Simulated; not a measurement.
# ThGa2, PBE: a self-consistent calculation at fixed positions

Program: an electronic-structure code (development build), plane waves with its own PAW datasets. The cell is strained, with displaced atoms. It was generated, and needn't be a real material.

## Input

Lengths are in Å, energies in eV and positions fractional. Keys for the starting density, mixing and convergence are left out.

```yaml
crystal:
  lattice:
    - [2.10272, 3.664355, -0.007554]
    - [-2.110991, 3.66913, -0.007972]
    - [0.000419, -0.008972, 4.221031]
  atoms:
    - { symbol: Th, position: [0.001801, 0.98569, 0.976541] }
    - { symbol: Ga, position: [0.296285, 0.353423, 0.48455] }
    - { symbol: Ga, position: [0.645288, 0.650485, 0.534526] }
kpoints:
  mp_grid: { grid: [5, 5, 4], shift: [0.0, 0.0, 0.5] }
magnetization:
  spin_polarized: false
scf:
  occupations: { method: gaussian, width: 0.0813 }
  lower_state_search: "off"
hamiltonian:
  pseudopotentials: { kind: paw }
  xc: pbe
basis:
  ecutwfc: 420
```

## Result

- Free energy: -20801.4115 eV per cell, -6933.8038 eV per atom (its zero depends on the PAW datasets)
- Energy extrapolated to zero smearing: -20801.4104 eV per cell
- Valence electrons: 38
- k-points at the start of the run: 50
- Spin: not polarised

Electrons near each atom are the smooth valence density's integral over a sphere (radii in Å: Th 1.40, Ga 1.40). The spheres may overlap, only waves up to 11 Å⁻¹ are summed, and the values aren't ionic charges.

| Atom | Electrons |
|---|---|
| Th 1 | 8.51 |
| Ga 2 | 12.41 |
| Ga 3 | 12.43 |

Long-wave Fourier components of the smooth valence density, as its integral over the cell times exp(-iG·r), in electrons:

| h k l | d, Å | Re | Im |
|---|---|---|---|
| 0 0 1 | 4.221 | -14.5 | 2.24 |
| 1 1 0 | 3.667 | -3.47 | -1.10 |
| 0 1 0 | 3.657 | -6.69 | 0.63 |
| 1 0 0 | 3.650 | -3.73 | -1.76 |
| 1 1 -1 | 2.774 | 8.11 | 0.96 |
| 0 1 -1 | 2.767 | 15.5 | 0.41 |
| 1 0 -1 | 2.764 | 13.0 | 1.99 |
| 1 1 1 | 2.762 | 13.0 | 1.81 |
| 0 1 1 | 2.761 | 11.0 | 0.14 |
| 1 0 1 | 2.758 | 8.38 | 1.09 |
| 1 2 0 | 2.116 | 15.3 | 2.47 |
| 2 1 0 | 2.112 | 14.8 | 5.09 |
| 0 0 2 | 2.111 | 14.8 | -1.25 |
| 1 -1 0 | 2.107 | 15.2 | 2.63 |

This state isn't known to be the ground state.
